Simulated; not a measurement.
# Se4Ho2Ag2, RPBE: a self-consistent calculation at fixed positions

Program: an electronic-structure code (development build), plane waves with its own PAW datasets. The cell is a known structure type with other elements put in, at an estimated volume. It was generated, and needn't be a real material.

## Input

Lengths are in Å, energies in eV and positions fractional. Keys for the starting density, mixing and convergence are left out.

```yaml
crystal:
  lattice:
    - [0.0, 7.91750769, 0.0]
    - [7.91750769, 0.0, 0.0]
    - [3.95875334, 3.95875334, -6.15311932]
  atoms:
    - { symbol: Se, position: [0.77, 0.77, 0.46] }
    - { symbol: Se, position: [0.52, 0.02, 0.96] }
    - { symbol: Ho, position: [0.0, 0.0, 0.0] }
    - { symbol: Ho, position: [0.75, 0.25, 0.5] }
    - { symbol: Ag, position: [0.54, 0.54, 0.92] }
    - { symbol: Ag, position: [0.29, 0.79, 0.42] }
    - { symbol: Se, position: [0.23, 0.23, 0.54] }
    - { symbol: Se, position: [0.98, 0.48, 0.04] }
kpoints:
  mp_grid: { grid: [3, 3, 3], shift: [0.0, 0.0, 0.0] }
magnetization:
  spin_polarized: false
scf:
  occupations: { method: methfessel_paxton, width: 0.0257 }
  lower_state_search: "off"
hamiltonian:
  pseudopotentials: { kind: paw }
  xc: rpbe
basis:
  ecutwfc: 420
```

## Result

- Free energy: -59756.0021 eV per cell, -7469.5003 eV per atom (its zero depends on the PAW datasets)
- Energy extrapolated to zero smearing: -59755.9966 eV per cell
- Valence electrons: 144
- k-points at the start of the run: 6
- Spin: not polarised

Electrons near each atom are the smooth valence density's integral over a sphere (radii in Å: Se 1.40, Ho 1.40, Ag 1.40). The spheres may overlap, only waves up to 11 Å⁻¹ are summed, and the values aren't ionic charges.

| Atom | Electrons |
|---|---|
| Se 1 | 14.86 |
| Se 2 | 14.86 |
| Ho 3 | 18.76 |
| Ho 4 | 18.76 |
| Ag 5 | 17.70 |
| Ag 6 | 17.70 |
| Se 7 | 14.82 |
| Se 8 | 14.82 |

Long-wave Fourier components of the smooth valence density, as its integral over the cell times exp(-iG·r), in electrons:

| h k l | d, Å | Re | Im |
|---|---|---|---|
| 0 1 0 | 6.659 | 9.80 | -1.26 |
| 0 1 1 | 6.659 | 9.80 | 1.26 |
| 1 0 0 | 6.659 | 1.26 | 9.80 |
| 1 0 1 | 6.659 | 1.26 | -9.80 |
| 1 1 0 | 4.141 | 8.21 | -14.6 |
| 1 1 2 | 4.141 | 8.21 | 14.6 |
| 1 -1 1 | 4.141 | 8.21 | 14.6 |
| 1 -1 -1 | 4.141 | 8.21 | -14.6 |
| 0 2 1 | 3.959 | 112 | 0.00 |
| 2 0 1 | 3.959 | 112 | 0.00 |
| 0 1 2 | 3.642 | -14.2 | -5.32 |
| 0 1 -1 | 3.642 | -14.2 | 5.32 |
| 1 0 2 | 3.642 | 5.32 | -14.2 |
| 1 0 -1 | 3.642 | 5.32 | 14.2 |

A later search on this cell and these settings reached a state 4.9 meV per atom lower, so the state above isn't the ground state.
